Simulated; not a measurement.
# Bi2YIO4, a composed functional: a self-consistent calculation at fixed positions

Program: an electronic-structure code (development build), plane waves with its own PAW datasets. The cell is strained, with displaced atoms. It was generated, and needn't be a real material.

## Input

Lengths are in Å, energies in eV and positions fractional. Keys for the starting density, mixing and convergence are left out.

```yaml
crystal:
  lattice:
    - [3.998318, 0.042736, 0.036532]
    - [0.042736, 3.814658, -0.104185]
    - [0.089527, -0.255323, 9.257795]
  atoms:
    - { symbol: Bi, position: [0.531285, 0.509635, 0.728899] }
    - { symbol: Bi, position: [0.503568, 0.508501, 0.273377] }
    - { symbol: "Y", position: [0.019681, 0.978878, 0.98562] }
    - { symbol: I, position: [0.95764, 0.970099, 0.496759] }
    - { symbol: O, position: [0.502, 0.012815, 0.873405] }
    - { symbol: O, position: [0.94597, 0.540334, 0.86791] }
    - { symbol: O, position: [0.495148, 0.011041, 0.137657] }
    - { symbol: O, position: [0.994024, 0.500895, 0.142928] }
kpoints:
  mp_grid: { grid: [5, 5, 2], shift: [0.0, 0.5, 0.0] }
magnetization:
  spin_polarized: false
scf:
  occupations: { method: cold, width: 0.0315 }
  lower_state_search: "off"
hamiltonian:
  pseudopotentials: { kind: paw }
  xc: { exchange: { slater: 0.24, rpbe: 0.76 }, correlation: pbe }
basis:
  ecutwfc: 420
```

## Result

- Free energy: -38165.9283 eV per cell, -4770.7410 eV per atom (its zero depends on the PAW datasets)
- Energy extrapolated to zero smearing: -38165.9283 eV per cell
- Valence electrons: 82
- k-points at the start of the run: 26
- Spin: not polarised

Electrons near each atom are the smooth valence density's integral over a sphere (radii in Å: Bi 1.40, Y 1.40, I 1.40, O 0.95). The spheres may overlap, only waves up to 11 Å⁻¹ are summed, and the values aren't ionic charges.

| Atom | Electrons |
|---|---|
| Bi 1 | 12.71 |
| Bi 2 | 12.70 |
| Y 3 | 9.24 |
| I 4 | 15.14 |
| O 5 | 5.67 |
| O 6 | 5.76 |
| O 7 | 5.63 |
| O 8 | 5.62 |

Long-wave Fourier components of the smooth valence density, as the integral over the cell of the density times exp(-iG·r), in electrons:

| h k l | d, Å | Re | Im |
|---|---|---|---|
| 0 0 1 | 9.246 | 5.70 | -0.01 |
| 0 0 2 | 4.623 | -2.78 | 2.33 |
| 1 0 0 | 3.997 | -1.16 | 6.40 |
| 0 1 0 | 3.810 | -0.64 | 4.78 |
| 1 0 1 | 3.696 | -5.41 | -2.67 |
| 1 0 -1 | 3.643 | 0.00 | -3.24 |
| 0 1 -1 | 3.593 | -1.16 | -1.58 |
| 0 1 1 | 3.456 | -3.04 | -0.69 |
| 0 0 3 | 3.082 | -13.6 | 2.29 |
| 1 0 2 | 3.054 | 28.6 | 1.14 |
| 0 1 -2 | 3.023 | 32.2 | 0.47 |
| 1 0 -2 | 2.994 | 30.4 | -0.53 |
| 0 1 2 | 2.864 | 28.1 | 2.70 |
| 1 1 0 | 2.789 | 10.4 | 1.89 |

This state isn't known to be the ground state.
